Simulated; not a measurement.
# Ca2Se2, a composed functional: a self-consistent calculation at fixed positions

Program: an electronic-structure code (development build), plane waves with its own PAW datasets. The cell is strained, with displaced atoms. It was generated, and needn't be a real material.

## Input

Lengths are in Å, energies in eV and positions fractional. Keys for the starting density, mixing and convergence are left out.

```yaml
crystal:
  lattice:
    - [-2.914093, 5.826205, 2.908361]
    - [2.887485, -0.006502, 2.894757]
    - [2.899926, 2.91549, -0.018942]
  atoms:
    - { symbol: Ca, position: [0.998358, 0.004845, 0.977022] }
    - { symbol: Ca, position: [0.492842, 0.510957, 0.997576] }
    - { symbol: Se, position: [0.258592, 0.772753, 0.483755] }
    - { symbol: Se, position: [0.760642, 0.234594, 0.500219] }
kpoints:
  mp_grid: { grid: [3, 5, 5], shift: [0.5, 0.0, 0.5] }
magnetization:
  spin_polarized: false
scf:
  occupations: { method: fermi_dirac, width: 0.0276 }
  lower_state_search: "off"
hamiltonian:
  pseudopotentials: { kind: paw }
  xc:
    exchange: { pbe: { weight: 1.0, kappa: 0.531, mu: 0.2587 } }
    correlation: { pbe: { weight: 1.0, beta: 0.0663 } }
basis:
  ecutwfc: 420
```

## Result

- Free energy: -14614.6895 eV per cell, -3653.6724 eV per atom (its zero depends on the PAW datasets)
- Energy extrapolated to zero smearing: -14614.6895 eV per cell
- Valence electrons: 52
- k-points at the start of the run: 38
- Spin: not polarised

Electrons near each atom are the smooth valence density's integral over a sphere (radii in Å: Ca 1.40, Se 1.40). The spheres may overlap, only waves up to 11 Å⁻¹ are summed, and the values aren't ionic charges.

| Atom | Electrons |
|---|---|
| Ca 1 | 8.50 |
| Ca 2 | 8.49 |
| Se 3 | 15.17 |
| Se 4 | 15.15 |

Long-wave Fourier components of the smooth valence density, as its integral over the cell times exp(-iG·r), in electrons:

| h k l | d, Å | Re | Im |
|---|---|---|---|
| 1 0 0 | 6.727 | 0.20 | -0.30 |
| 1 0 1 | 3.521 | -1.47 | 0.61 |
| 0 1 0 | 3.502 | 2.91 | 0.18 |
| 0 1 1 | 3.490 | -1.67 | 1.01 |
| 0 0 1 | 3.372 | -11.3 | -0.20 |
| 2 0 0 | 3.363 | -11.1 | 3.54 |
| 1 -1 0 | 3.353 | -11.1 | 1.83 |
| 1 1 1 | 3.343 | -11.2 | 1.49 |
| 2 0 1 | 2.916 | 32.3 | -0.05 |
| 1 1 0 | 2.908 | 32.2 | -2.02 |
| 1 -1 -1 | 2.900 | 32.2 | -1.90 |
| 1 0 -1 | 2.678 | 0.87 | -0.94 |
| 2 -1 0 | 2.667 | -2.60 | -0.28 |
| 2 1 1 | 2.662 | 1.07 | 0.40 |

This state isn't known to be the ground state.
